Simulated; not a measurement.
# Nb2Rb2Br6, revPBE: a self-consistent calculation at fixed positions

Program: an electronic-structure code (development build), plane waves with its own PAW datasets. The cell is a slab in vacuum. It was generated, and needn't be a real material.

## Input

Lengths are in Å, energies in eV and positions fractional. Keys for the starting density, mixing and convergence are left out.

```yaml
crystal:
  lattice:
    - [7.487572, 0.0, 0.0]
    - [-0.112818, -6.377542, 0.0]
    - [0.0, 0.0, 21.50529553]
  atoms:
    - { symbol: Nb, position: [0.263464, 0.983787, 0.51268427], spin: 1.0 }
    - { symbol: Nb, position: [0.265528, 0.501889, 0.50926501], spin: -1.0 }
    - { symbol: Rb, position: [0.750809, 0.811093, 0.60474852], spin: 0.0 }
    - { symbol: Rb, position: [0.728246, 0.215715, 0.39525149], spin: 0.0 }
    - { symbol: Br, position: [0.056877, 0.25067, 0.54444876], spin: 0.0 }
    - { symbol: Br, position: [0.004882, 0.736127, 0.4623847], spin: 0.0 }
    - { symbol: Br, position: [0.275912, 0.261089, 0.41044811], spin: 0.0 }
    - { symbol: Br, position: [0.508862, 0.808548, 0.46780084], spin: 0.0 }
    - { symbol: Br, position: [0.533265, 0.247468, 0.57529972], spin: 0.0 }
    - { symbol: Br, position: [0.252967, 0.764251, 0.60010764], spin: 0.0 }
kpoints:
  mp_grid: { grid: [3, 3, 1], shift: [0.5, 0.0, 0.0] }
magnetization:
  spin_polarized: true
scf:
  occupations: { method: fermi_dirac, width: 0.0222 }
hamiltonian:
  pseudopotentials: { kind: paw }
  xc: revpbe
efield:
  axis: 3
  dipole_correction: true
basis:
  ecutwfc: 420
```

## Result

- Free energy: -32392.6132 eV per cell, -3239.2613 eV per atom (its zero depends on the PAW datasets)
- Energy extrapolated to zero smearing: -32392.6132 eV per cell
- Valence electrons: 86
- k-points at the start of the run: 5
- Spin: collinear
- Total spin moment of the cell: about 0.0 μB

Electrons near each atom are the smooth valence density's integral over a sphere (radii in Å: Nb 1.40, Rb 1.40, Br 1.40). The spheres may overlap, only waves up to 11 Å⁻¹ are summed, and the values aren't ionic charges. The spin moments are the program's own, from other spheres that don't overlap.

| Atom | Electrons | Spin moment, μB |
|---|---|---|
| Nb 1 | 11.70 | 1.16 |
| Nb 2 | 11.49 | -1.20 |
| Rb 3 | 7.44 | 0.00 |
| Rb 4 | 7.43 | 0.00 |
| Br 5 | 6.44 | 0.00 |
| Br 6 | 6.16 | 0.00 |
| Br 7 | 6.17 | -0.01 |
| Br 8 | 6.31 | 0.02 |
| Br 9 | 6.09 | 0.00 |
| Br 10 | 6.36 | 0.02 |

Long-wave Fourier components of the smooth valence density, as its integral over the cell times exp(-iG·r), in electrons:

| h k l | d, Å | Re | Im |
|---|---|---|---|
| 0 0 1 | 21.505 | -77.2 | 4.22 |
| 0 0 2 | 10.753 | 54.8 | -6.93 |
| 1 0 0 | 7.486 | -4.52 | -21.0 |
| 0 0 3 | 7.168 | -28.4 | 7.47 |
| 1 0 1 | 7.070 | 5.51 | 21.2 |
| 1 0 -1 | 7.070 | 1.82 | 22.0 |
| 0 1 0 | 6.378 | 5.92 | 0.46 |
| 1 0 2 | 6.144 | -4.81 | -22.1 |
| 1 0 -2 | 6.144 | 1.77 | -23.4 |
| 0 1 1 | 6.114 | -12.9 | 0.26 |
| 0 1 -1 | 6.114 | 3.10 | -2.09 |
| 0 1 2 | 5.485 | 13.1 | 0.37 |
| 0 1 -2 | 5.485 | -8.45 | 3.96 |
| 0 0 4 | 5.376 | 7.80 | -6.25 |

This state isn't known to be the ground state.
